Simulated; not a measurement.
# Ca4Si4Mg3, RPBE: a self-consistent calculation at fixed positions

Program: an electronic-structure code (development build), plane waves with its own PAW datasets. The cell is a crystal's, with a point defect. It was generated, and needn't be a real material.

## Input

Lengths are in Å, energies in eV and positions fractional. Keys for the starting density, mixing and convergence are left out.

```yaml
crystal:
  lattice:
    - [7.54033, 0.026533, -0.004812]
    - [0.015725, 4.433284, -0.000588]
    - [-0.005362, -0.001107, 8.420696]
  atoms:
    - { symbol: Ca, position: [0.979925, 0.178037, 0.688619] }
    - { symbol: Ca, position: [0.500605, 0.752569, 0.184198] }
    - { symbol: Ca, position: [0.504345, 0.339237, 0.831727] }
    - { symbol: Ca, position: [0.009696, 0.829374, 0.321704] }
    - { symbol: Si, position: [0.237225, 0.309292, 0.387491] }
    - { symbol: Si, position: [0.221413, 0.719612, 0.89152] }
    - { symbol: Si, position: [0.776176, 0.207302, 0.129204] }
    - { symbol: Si, position: [0.687364, 0.812204, 0.648771] }
    - { symbol: Mg, position: [0.13832, 0.222952, 0.048917] }
    - { symbol: Mg, position: [0.658211, 0.299503, 0.424796] }
    - { symbol: Mg, position: [0.827998, 0.811272, 0.965398] }
kpoints:
  mp_grid: { grid: [3, 4, 2], shift: [0.0, 0.0, 0.5] }
magnetization:
  spin_polarized: false
scf:
  occupations: { method: fermi_dirac, width: 0.0566 }
  lower_state_search: "off"
hamiltonian:
  pseudopotentials: { kind: paw }
  xc: rpbe
basis:
  ecutwfc: 420
```

## Result

- Free energy: -15620.7499 eV per cell, -1420.0682 eV per atom (its zero depends on the PAW datasets)
- Energy extrapolated to zero smearing: -15620.7140 eV per cell
- Valence electrons: 86
- k-points at the start of the run: 12
- Spin: not polarised

Electrons near each atom are the smooth valence density's integral over a sphere (radii in Å: Ca 1.40, Si 1.40, Mg 1.40). The spheres may overlap, only waves up to 11 Å⁻¹ are summed, and the values aren't ionic charges.

| Atom | Electrons |
|---|---|
| Ca 1 | 8.45 |
| Ca 2 | 8.43 |
| Ca 3 | 8.46 |
| Ca 4 | 8.51 |
| Si 5 | 3.00 |
| Si 6 | 3.15 |
| Si 7 | 3.37 |
| Si 8 | 3.11 |
| Mg 9 | 9.02 |
| Mg 10 | 8.87 |
| Mg 11 | 9.13 |

Long-wave Fourier components of the smooth valence density, as its integral over the cell times exp(-iG·r), in electrons:

| h k l | d, Å | Re | Im |
|---|---|---|---|
| 0 0 1 | 8.421 | 10.9 | -5.04 |
| 1 0 0 | 7.540 | 5.33 | 9.40 |
| 1 0 -1 | 5.621 | 3.29 | -5.79 |
| 1 0 1 | 5.614 | -0.91 | -4.29 |
| 0 1 0 | 4.433 | 5.18 | -7.25 |
| 0 0 2 | 4.210 | 0.80 | 6.64 |
| 0 1 -1 | 3.923 | -7.18 | 8.11 |
| 0 1 1 | 3.922 | 11.7 | 4.77 |
| 1 1 0 | 3.833 | 8.39 | 2.54 |
| 1 -1 0 | 3.810 | 17.1 | 1.39 |
| 2 0 0 | 3.770 | 10.6 | -9.51 |
| 1 0 -2 | 3.678 | 8.04 | 7.49 |
| 1 0 2 | 3.674 | 0.46 | -0.68 |
| 1 1 -1 | 3.490 | -9.89 | -1.45 |

This state isn't known to be the ground state.
